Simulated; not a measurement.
# Mo2Al2B2, PBE: a self-consistent calculation at fixed positions

Program: an electronic-structure code (development build), plane waves with its own PAW datasets. The cell is strained, with displaced atoms. It was generated, and needn't be a real material.

## Input

Lengths are in Å, energies in eV and positions fractional. Keys for the starting density, mixing and convergence are left out.

```yaml
crystal:
  lattice:
    - [3.175378, -0.003569, -0.012132]
    - [1.595458, -6.83998, -0.00034]
    - [0.011717, 0.00254, -3.051179]
  atoms:
    - { symbol: Mo, position: [0.151696, 0.840927, 0.710185] }
    - { symbol: Mo, position: [0.984976, 0.144051, 0.304739] }
    - { symbol: Al, position: [0.353072, 0.3435, 0.761551] }
    - { symbol: Al, position: [0.677281, 0.584954, 0.272377] }
    - { symbol: B, position: [0.492819, 0.060895, 0.818906] }
    - { symbol: B, position: [0.498172, 0.911477, 0.143874] }
kpoints:
  mp_grid: { grid: [6, 3, 6], shift: [0.0, 0.0, 0.5] }
magnetization:
  spin_polarized: false
scf:
  occupations: { method: fermi_dirac }
  lower_state_search: "off"
hamiltonian:
  pseudopotentials: { kind: paw }
  xc: pbe
basis:
  ecutwfc: 420
```

## Result

- Free energy: -11296.8968 eV per cell, -1882.8161 eV per atom (its zero depends on the PAW datasets)
- Energy extrapolated to zero smearing: -11296.8759 eV per cell
- Valence electrons: 40
- k-points at the start of the run: 54
- Spin: not polarised

Electrons near each atom are the smooth valence density's integral over a sphere (radii in Å: Mo 1.40, Al 1.40, B 1.15). The spheres may overlap, only waves up to 11 Å⁻¹ are summed, and the values aren't ionic charges.

| Atom | Electrons |
|---|---|
| Mo 1 | 13.63 |
| Mo 2 | 13.54 |
| Al 3 | 2.86 |
| Al 4 | 2.40 |
| B 5 | 4.01 |
| B 6 | 4.13 |

Long-wave Fourier components of the smooth valence density, as the integral over the cell of the density times exp(-iG·r), in electrons:

| h k l | d, Å | Re | Im |
|---|---|---|---|
| 0 1 0 | 6.838 | 15.8 | 0.34 |
| 0 2 0 | 3.419 | -3.69 | -0.13 |
| 1 1 0 | 3.095 | 10.6 | -5.93 |
| 1 0 0 | 3.091 | 8.90 | -5.97 |
| 0 0 1 | 3.051 | -3.11 | 0.45 |
| 0 1 -1 | 2.788 | 8.50 | 0.65 |
| 0 1 1 | 2.785 | -10.8 | 0.55 |
| 1 2 0 | 2.608 | 1.40 | -0.96 |
| 1 -1 0 | 2.603 | -0.54 | -0.65 |
| 0 3 0 | 2.279 | -9.91 | -1.30 |
| 0 2 -1 | 2.278 | 10.1 | 1.52 |
| 0 2 1 | 2.275 | -7.05 | 0.08 |
| 1 1 1 | 2.180 | -7.37 | 2.44 |
| 1 0 1 | 2.180 | 1.03 | -1.24 |

This state isn't known to be the ground state.
